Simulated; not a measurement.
# Cs2PdCl4, PBE +U with spin-orbit coupling: a self-consistent calculation at fixed positions

Program: an electronic-structure code (development build), plane waves with its own PAW datasets. The cell is strained, with displaced atoms. It was generated, and needn't be a real material.

## Input

Lengths are in Å, energies in eV and positions fractional. Keys for the starting density, mixing and convergence are left out.

```yaml
crystal:
  lattice:
    - [7.580312, 0.117888, 0.060833]
    - [0.117888, 7.712118, 0.07291]
    - [0.038384, 0.046005, 4.583398]
  atoms:
    - { symbol: Cs, position: [0.023657, 0.514967, 0.391388] }
    - { symbol: Cs, position: [0.503758, 0.97091, 0.48817] }
    - { symbol: Pd, position: [0.960734, 0.014935, 0.001538], spin: 1, spin_axis: [0.00837, 0.01004, 0.99991] }
    - { symbol: Cl, position: [0.248291, 0.212755, 0.027644] }
    - { symbol: Cl, position: [0.767813, 0.242387, 0.98887] }
    - { symbol: Cl, position: [0.751305, 0.775986, 0.035875] }
    - { symbol: Cl, position: [0.218207, 0.788777, 0.030073] }
kpoints:
  mp_grid: { grid: [3, 3, 4], shift: [0.0, 0.5, 0.0] }
magnetization:
  noncollinear: true
  spin_orbit: true
scf:
  occupations: { method: gaussian, width: 0.0386 }
hamiltonian:
  pseudopotentials: { kind: paw_fr }
  xc: pbe
  hubbard:
    projectors: all-electron-ortho-atomic
    sites: [{ species: Pd, l: d, u: 2.98, j: 0.55 }]
basis:
  ecutwfc: 420
```

## Result

- Free energy: -22651.0342 eV per cell, -3235.8620 eV per atom (its zero depends on the PAW datasets)
- Energy extrapolated to zero smearing: -22651.0342 eV per cell
- Valence electrons: 64
- k-points at the start of the run: 36
- Spin: spinor wavefunctions, with every site's spin moment under 0.01 μB

Electrons near each atom are the smooth valence density's integral over a sphere (radii in Å: Cs 1.40, Pd 1.40, Cl 1.28). The spheres may overlap, only waves up to 11 Å⁻¹ are summed, and the values aren't ionic charges.

| Atom | Electrons |
|---|---|
| Cs 1 | 6.71 |
| Cs 2 | 6.70 |
| Pd 3 | 17.08 |
| Cl 4 | 6.13 |
| Cl 5 | 6.24 |
| Cl 6 | 6.18 |
| Cl 7 | 6.18 |

Eigenvalues of the Hubbard occupation matrices (spin and orbital together):

- Pd 3 4d: 0.55 0.55 0.98 0.98 0.99 0.99 0.99 0.99 1.00 1.00

Long-wave Fourier components of the smooth valence density, as its integral over the cell times exp(-iG·r), in electrons:

| h k l | d, Å | Re | Im |
|---|---|---|---|
| 0 1 0 | 7.708 | 20.9 | 0.35 |
| 1 0 0 | 7.577 | 18.1 | 3.17 |
| 1 1 0 | 5.488 | 3.37 | 1.85 |
| 1 -1 0 | 5.323 | 2.87 | 4.79 |
| 0 0 1 | 4.582 | 25.9 | -6.66 |
| 0 1 1 | 3.972 | 17.7 | -0.76 |
| 1 0 1 | 3.949 | 14.5 | 0.95 |
| 0 1 -1 | 3.906 | 14.0 | -4.41 |
| 1 0 -1 | 3.894 | 17.1 | 6.58 |
| 0 2 0 | 3.854 | 4.53 | -0.60 |
| 2 0 0 | 3.788 | 2.49 | 4.11 |
| 1 1 1 | 3.562 | 20.6 | 4.93 |
| 1 2 0 | 3.478 | 10.6 | -2.25 |
| 1 -1 -1 | 3.476 | 19.2 | 0.55 |

This state isn't known to be the ground state.
